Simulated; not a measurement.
# Pr2N4, a composed functional: a self-consistent calculation at fixed positions

Program: an electronic-structure code (development build), plane waves with its own PAW datasets. The cell is a known structure type with other elements put in, then strained and with its atoms displaced. It was generated, and needn't be a real material.

## Input

Lengths are in Å, energies in eV and positions fractional. Keys for the starting density, mixing and convergence are left out.

```yaml
crystal:
  lattice:
    - [0.052213, 3.745117, 3.741813]
    - [3.707156, 0.054453, 3.739572]
    - [3.68803, 3.72375, 0.073579]
  atoms:
    - { symbol: Pr, position: [0.985942, 0.997444, 0.034641] }
    - { symbol: Pr, position: [0.269531, 0.242825, 0.233683] }
    - { symbol: "N", position: [0.58953, 0.641757, 0.64642] }
    - { symbol: "N", position: [0.154459, 0.611214, 0.615097] }
    - { symbol: "N", position: [0.658503, 0.615793, 0.112121] }
    - { symbol: "N", position: [0.653697, 0.102922, 0.616213] }
kpoints:
  mp_grid: { grid: [4, 4, 4], shift: [0.0, 0.0, 0.0] }
magnetization:
  spin_polarized: false
scf:
  occupations: { method: cold, width: 0.0282 }
  lower_state_search: "off"
hamiltonian:
  pseudopotentials: { kind: paw }
  xc: { exchange: slater, correlation: lda }
basis:
  ecutwfc: 420
```

## Result

- Free energy: -14989.0421 eV per cell, -2498.1737 eV per atom (its zero depends on the PAW datasets)
- Energy extrapolated to zero smearing: -14989.0410 eV per cell
- Valence electrons: 46
- k-points at the start of the run: 36
- Spin: not polarised

Electrons near each atom are the smooth valence density's integral over a sphere (radii in Å: Pr 1.40, N 1.02). The spheres may overlap, only waves up to 11 Å⁻¹ are summed, and the values aren't ionic charges.

| Atom | Electrons |
|---|---|
| Pr 1 | 10.36 |
| Pr 2 | 10.36 |
| N 3 | 4.24 |
| N 4 | 4.22 |
| N 5 | 4.23 |
| N 6 | 4.23 |

Long-wave Fourier components of the smooth valence density, as its integral over the cell times exp(-iG·r), in electrons:

| h k l | d, Å | Re | Im |
|---|---|---|---|
| 1 1 1 | 4.335 | 1.92 | 1.69 |
| 1 0 0 | 4.254 | 1.35 | -1.68 |
| 0 1 0 | 4.251 | 2.97 | -1.90 |
| 0 0 1 | 4.221 | 3.24 | -3.77 |
| 1 0 1 | 3.707 | 0.78 | -0.82 |
| 1 1 0 | 3.703 | 0.40 | 1.39 |
| 0 1 1 | 3.671 | -1.68 | -2.50 |
| 2 1 1 | 2.647 | 8.99 | -1.82 |
| 1 2 1 | 2.632 | 8.98 | -0.08 |
| 1 1 2 | 2.620 | 8.64 | -0.20 |
| 1 -1 0 | 2.597 | 8.65 | 1.39 |
| 0 1 -1 | 2.593 | 8.63 | 0.77 |
| 1 0 -1 | 2.582 | 8.28 | 2.18 |
| 2 2 1 | 2.258 | 6.83 | -6.49 |

This state isn't known to be the ground state.
